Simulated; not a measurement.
# O6CoReSr, r2SCAN: a self-consistent calculation at fixed positions

Program: an electronic-structure code (development build), plane waves with its own PAW datasets. The cell is a crystal's, with a point defect. It was generated, and needn't be a real material.

## Input

Lengths are in Å, energies in eV and positions fractional. Keys for the starting density, mixing and convergence are left out.

```yaml
crystal:
  lattice:
    - [-0.001413, 5.525626, -0.00469]
    - [5.527313, -0.001413, 0.011203]
    - [2.754943, 2.765458, -3.945316]
  atoms:
    - { symbol: O, position: [0.234957, 0.313198, 0.957809] }
    - { symbol: O, position: [0.307708, 0.769607, 0.021124] }
    - { symbol: O, position: [0.804701, 0.708905, 0.955462] }
    - { symbol: O, position: [0.699509, 0.227974, 0.003124] }
    - { symbol: Co, position: [0.017984, 0.989089, 0.970203] }
    - { symbol: Re, position: [0.472641, 0.47272, 0.021744] }
    - { symbol: Sr, position: [0.785636, 0.233619, 0.507605] }
    - { symbol: O, position: [0.255455, 0.241784, 0.519711] }
    - { symbol: O, position: [0.741007, 0.726477, 0.508071] }
kpoints:
  mp_grid: { grid: [4, 4, 5], shift: [0.0, 0.0, 0.5] }
magnetization:
  spin_polarized: false
scf:
  occupations: { method: fermi_dirac }
  lower_state_search: "off"
hamiltonian:
  pseudopotentials: { kind: paw }
  xc: r2scan
total_charge: -2
basis:
  ecutwfc: 500
```

## Result

- Free energy: -22960.9755 eV per cell, -2551.2195 eV per atom (its zero depends on the PAW datasets)
- Energy extrapolated to zero smearing: -22960.8701 eV per cell
- Valence electrons: 80
- k-points at the start of the run: 42
- Spin: not polarised

Electrons near each atom are the smooth valence density's integral over a sphere (radii in Å: O 0.95, Co 1.39, Re 1.40, Sr 1.40). The spheres may overlap, only waves up to 11 Å⁻¹ are summed, and the values aren't ionic charges.

| Atom | Electrons |
|---|---|
| O 1 | 5.81 |
| O 2 | 5.80 |
| O 3 | 5.74 |
| O 4 | 5.81 |
| Co 5 | 17.19 |
| Re 6 | 14.83 |
| Sr 7 | 8.12 |
| O 8 | 5.82 |
| O 9 | 5.73 |

Long-wave Fourier components of the smooth valence density, as its integral over the cell times exp(-iG·r), in electrons:

| h k l | d, Å | Re | Im |
|---|---|---|---|
| 0 1 0 | 4.537 | 1.81 | -7.15 |
| 1 0 1 | 4.531 | 0.74 | -5.00 |
| 1 0 0 | 4.524 | 3.43 | 2.86 |
| 0 1 1 | 4.520 | 2.19 | 9.04 |
| 0 0 1 | 3.949 | 27.6 | 4.43 |
| 1 -1 0 | 3.909 | 27.0 | -1.68 |
| 1 1 1 | 3.907 | 26.5 | 3.71 |
| 1 -1 1 | 2.784 | 13.8 | 1.44 |
| 1 1 0 | 2.780 | 13.8 | 2.03 |
| 1 1 2 | 2.775 | 13.4 | -0.03 |
| 1 -1 -1 | 2.772 | 12.3 | -7.17 |
| 0 2 1 | 2.764 | 16.3 | 6.56 |
| 2 0 1 | 2.763 | 17.2 | -0.89 |
| 0 1 -1 | 2.380 | 3.09 | 0.93 |

This state isn't known to be the ground state.
